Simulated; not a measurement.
# YO6Ba2Ca, r2SCAN with spin-orbit coupling: a self-consistent calculation at fixed positions

Program: an electronic-structure code (development build), plane waves with its own PAW datasets. The cell is a known structure type with other elements put in, then strained and with its atoms displaced. It was generated, and needn't be a real material.

## Input

Lengths are in Å, energies in eV and positions fractional. Keys for the starting density, mixing and convergence are left out.

```yaml
crystal:
  lattice:
    - [-0.18071, 4.430316, 4.420227]
    - [4.352302, 0.079982, 4.159535]
    - [4.556215, 4.373538, -0.123931]
  atoms:
    - { symbol: "Y", position: [0.999984, 0.987676, 0.018323] }
    - { symbol: O, position: [0.739838, 0.25499, 0.263633] }
    - { symbol: O, position: [0.272777, 0.740086, 0.264986] }
    - { symbol: O, position: [0.274994, 0.730627, 0.726178] }
    - { symbol: O, position: [0.72484, 0.265762, 0.734492] }
    - { symbol: O, position: [0.274687, 0.258724, 0.740231] }
    - { symbol: O, position: [0.734195, 0.740201, 0.266944] }
    - { symbol: Ba, position: [0.256986, 0.244296, 0.25539] }
    - { symbol: Ba, position: [0.753771, 0.758066, 0.745916] }
    - { symbol: Ca, position: [0.499492, 0.490743, 0.496534] }
kpoints:
  mp_grid: { grid: [4, 4, 4], shift: [0.0, 0.0, 0.0] }
magnetization:
  noncollinear: true
  spin_orbit: true
scf:
  occupations: { method: fermi_dirac }
hamiltonian:
  pseudopotentials: { kind: paw_fr }
  xc: r2scan
basis:
  ecutwfc: 500
```

## Result

- Free energy: -20996.0671 eV per cell, -2099.6067 eV per atom (its zero depends on the PAW datasets)
- Energy extrapolated to zero smearing: -20995.8548 eV per cell
- Valence electrons: 77
- k-points at the start of the run: 36
- Spin: spinor wavefunctions, with every site's spin moment under 0.01 μB

Electrons near each atom are the smooth valence density's integral over a sphere (radii in Å: Y 1.40, O 0.95, Ba 1.40, Ca 1.40). The spheres may overlap, only waves up to 11 Å⁻¹ are summed, and the values aren't ionic charges.

| Atom | Electrons |
|---|---|
| Y 1 | 8.91 |
| O 2 | 5.56 |
| O 3 | 5.60 |
| O 4 | 5.51 |
| O 5 | 5.54 |
| O 6 | 5.56 |
| O 7 | 5.56 |
| Ba 8 | 7.28 |
| Ba 9 | 7.28 |
| Ca 10 | 9.60 |

Long-wave Fourier components of the smooth valence density, as its integral over the cell times exp(-iG·r), in electrons:

| h k l | d, Å | Re | Im |
|---|---|---|---|
| 1 0 0 | 5.289 | -4.36 | 0.08 |
| 0 0 1 | 5.194 | -3.65 | -1.17 |
| 1 1 1 | 5.014 | -3.83 | -0.94 |
| 0 1 0 | 4.889 | -1.77 | 0.13 |
| 0 1 1 | 4.532 | 14.3 | -0.77 |
| 1 0 1 | 4.360 | 14.4 | -1.02 |
| 1 1 0 | 4.338 | 14.2 | 1.60 |
| 1 0 -1 | 3.279 | 10.7 | 1.15 |
| 1 1 2 | 3.154 | 9.97 | -1.74 |
| 1 -1 0 | 3.131 | 9.85 | -0.63 |
| 2 1 1 | 3.125 | 10.1 | 0.27 |
| 0 1 -1 | 3.028 | 9.02 | 1.27 |
| 1 2 1 | 3.006 | 8.90 | 0.12 |
| 1 -1 -1 | 2.783 | -0.32 | 0.22 |

A later search on this cell and these settings reached a state 48 meV per atom lower, so the state above isn't the ground state.
